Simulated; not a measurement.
# As2Lu2Be2, LDA: a self-consistent calculation at fixed positions

Program: an electronic-structure code (development build), plane waves with its own PAW datasets. The cell is a known structure type with other elements put in, at an estimated volume. It was generated, and needn't be a real material.

## Input

Lengths are in Å, energies in eV and positions fractional. Keys for the starting density, mixing and convergence are left out.

```yaml
crystal:
  lattice:
    - [4.129231, 0.0, 0.0]
    - [0.0, 4.129231, 0.0]
    - [0.0, 0.0, 6.849743]
  atoms:
    - { symbol: As, position: [0.0, 0.5, 0.7783] }
    - { symbol: As, position: [0.5, 0.0, 0.2217] }
    - { symbol: Lu, position: [0.0, 0.5, 0.353] }
    - { symbol: Lu, position: [0.5, 0.0, 0.647] }
    - { symbol: Be, position: [0.0, 0.0, 0.0] }
    - { symbol: Be, position: [0.5, 0.5, 0.0] }
kpoints:
  mp_grid: { grid: [4, 4, 3], shift: [0.0, 0.0, 0.0] }
magnetization:
  spin_polarized: false
scf:
  occupations: { method: fermi_dirac }
  lower_state_search: "off"
hamiltonian:
  pseudopotentials: { kind: paw }
  xc: lda
basis:
  ecutwfc: 420
```

## Result

- Free energy: -38711.6482 eV per cell, -6451.9414 eV per atom (its zero depends on the PAW datasets)
- Energy extrapolated to zero smearing: -38711.6113 eV per cell
- Valence electrons: 84
- k-points at the start of the run: 12
- Spin: not polarised

Electrons near each atom are the smooth valence density's integral over a sphere (radii in Å: As 1.40, Lu 1.40, Be 1.31). The spheres may overlap, only waves up to 11 Å⁻¹ are summed, and the values aren't ionic charges.

| Atom | Electrons |
|---|---|
| As 1 | 14.13 |
| As 2 | 14.13 |
| Lu 3 | 22.86 |
| Lu 4 | 22.86 |
| Be 5 | 1.59 |
| Be 6 | 1.59 |

Long-wave Fourier components of the smooth valence density, as its integral over the cell times exp(-iG·r), in electrons:

| h k l | d, Å | Re | Im |
|---|---|---|---|
| 0 0 1 | 6.850 | -19.7 | 0.00 |
| 0 1 1 | 3.536 | 0.00 | 8.00 |
| 0 1 -1 | 3.536 | 0.00 | -8.00 |
| 1 0 1 | 3.536 | 0.00 | -8.00 |
| 1 0 -1 | 3.536 | 0.00 | 8.00 |
| 0 0 2 | 3.425 | -28.9 | 0.00 |
| 1 1 0 | 2.920 | -52.5 | 0.00 |
| 1 -1 0 | 2.920 | -52.5 | 0.00 |
| 1 1 1 | 2.686 | 16.6 | 0.00 |
| 1 1 -1 | 2.686 | 16.6 | 0.00 |
| 1 -1 1 | 2.686 | 16.6 | 0.00 |
| 1 -1 -1 | 2.686 | 16.6 | 0.00 |
| 0 1 2 | 2.636 | 0.00 | -36.8 |
| 0 1 -2 | 2.636 | 0.00 | 36.8 |

This state isn't known to be the ground state.
